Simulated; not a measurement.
# LiCuO2, r2SCAN: a self-consistent calculation at fixed positions

Program: an electronic-structure code (development build), plane waves with its own PAW datasets. The cell is a crystal's, with a point defect. It was generated, and needn't be a real material.

## Input

Lengths are in Å, energies in eV and positions fractional. Keys for the starting density, mixing and convergence are left out.

```yaml
crystal:
  lattice:
    - [0.055858, 2.863551, 0.02401]
    - [3.602198, 0.07137, 0.002523]
    - [1.825791, 1.428101, -4.785221]
  atoms:
    - { symbol: Li, position: [0.297921, 0.784701, 0.442563] }
    - { symbol: Cu, position: [0.991852, 0.496111, 0.996385] }
    - { symbol: O, position: [0.359949, 0.363148, 0.2791] }
    - { symbol: O, position: [0.635046, 0.639103, 0.709969] }
kpoints:
  mp_grid: { grid: [6, 5, 4], shift: [0.5, 0.0, 0.0] }
magnetization:
  spin_polarized: false
scf:
  occupations: { method: fermi_dirac }
  lower_state_search: "off"
hamiltonian:
  pseudopotentials: { kind: paw }
  xc: r2scan
basis:
  ecutwfc: 500
```

## Result

- Free energy: -7972.3483 eV per cell, -1993.0871 eV per atom (its zero depends on the PAW datasets)
- Energy extrapolated to zero smearing: -7972.3388 eV per cell
- Valence electrons: 34
- k-points at the start of the run: 60
- Spin: not polarised

Electrons near each atom are the smooth valence density's integral over a sphere (radii in Å: Li 1.40, Cu 1.40, O 0.95). The spheres may overlap, only waves up to 11 Å⁻¹ are summed, and the values aren't ionic charges.

| Atom | Electrons |
|---|---|
| Li 1 | 3.77 |
| Cu 2 | 18.80 |
| O 3 | 5.56 |
| O 4 | 5.57 |

Long-wave Fourier components of the smooth valence density, as its integral over the cell times exp(-iG·r), in electrons:

| h k l | d, Å | Re | Im |
|---|---|---|---|
| 0 0 1 | 4.798 | 12.1 | -0.45 |
| 0 1 0 | 3.372 | -20.8 | 1.56 |
| 0 1 1 | 3.370 | -20.5 | -2.78 |
| 1 0 0 | 2.755 | 7.77 | -1.07 |
| 1 0 1 | 2.730 | 8.57 | 2.52 |
| 0 0 2 | 2.399 | 7.34 | 1.17 |
| 0 1 -1 | 2.392 | -7.23 | -1.71 |
| 0 1 2 | 2.390 | -6.92 | 1.00 |
| 1 1 1 | 2.284 | -7.04 | -0.66 |
| 1 -1 0 | 2.199 | -7.08 | -0.04 |
| 1 0 -1 | 2.151 | 18.8 | 1.47 |
| 1 0 2 | 2.115 | 18.4 | 0.24 |
| 1 1 0 | 2.074 | -11.3 | -1.67 |
| 1 1 2 | 2.051 | -11.7 | -1.23 |

This state isn't known to be the ground state.
